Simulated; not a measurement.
# IrTm, PBE: a self-consistent calculation at fixed positions

Program: an electronic-structure code (development build), plane waves with its own PAW datasets. The cell is strained, with displaced atoms. It was generated, and needn't be a real material.

## Input

Lengths are in Å, energies in eV and positions fractional. Keys for the starting density, mixing and convergence are left out.

```yaml
crystal:
  lattice:
    - [3.315403, 0.025699, -0.009733]
    - [0.025699, 3.377082, 0.016657]
    - [-0.009733, 0.016657, 3.296052]
  atoms:
    - { symbol: Ir, position: [0.930087, 0.995961, 0.989067] }
    - { symbol: Tm, position: [0.506562, 0.506724, 0.499664] }
kpoints:
  mp_grid: { grid: [5, 5, 6], shift: [0.0, 0.5, 0.0] }
magnetization:
  spin_polarized: false
scf:
  occupations: { method: fermi_dirac }
  lower_state_search: "off"
hamiltonian:
  pseudopotentials: { kind: paw }
  xc: pbe
basis:
  ecutwfc: 420
```

## Result

- Free energy: -24847.4238 eV per cell, -12423.7119 eV per atom (its zero depends on the PAW datasets)
- Energy extrapolated to zero smearing: -24847.2337 eV per cell
- Valence electrons: 40
- k-points at the start of the run: 76
- Spin: not polarised

Electrons near each atom are the smooth valence density's integral over a sphere (radii in Å: Ir 1.40, Tm 1.40). The spheres may overlap, only waves up to 11 Å⁻¹ are summed, and the values aren't ionic charges.

| Atom | Electrons |
|---|---|
| Ir 1 | 16.01 |
| Tm 2 | 21.20 |

Long-wave Fourier components of the smooth valence density, as its integral over the cell times exp(-iG·r), in electrons:

| h k l | d, Å | Re | Im |
|---|---|---|---|
| 0 1 0 | 3.377 | -5.67 | 1.00 |
| 1 0 0 | 3.315 | -6.79 | 5.37 |
| 0 0 1 | 3.296 | -5.73 | 0.72 |
| 1 1 0 | 2.384 | 20.2 | 2.27 |
| 0 1 1 | 2.370 | 20.9 | 0.17 |
| 1 -1 0 | 2.348 | 20.1 | 2.99 |
| 0 1 -1 | 2.347 | 20.7 | -0.91 |
| 1 0 -1 | 2.344 | 20.2 | 2.10 |
| 1 0 1 | 2.330 | 19.6 | 3.05 |
| 1 1 1 | 1.934 | -6.60 | 3.60 |
| 1 1 -1 | 1.929 | -6.26 | 2.98 |
| 1 -1 -1 | 1.922 | -6.20 | 1.78 |
| 1 -1 1 | 1.902 | -6.46 | 2.34 |
| 0 2 0 | 1.688 | 13.4 | -0.60 |

This state isn't known to be the ground state.
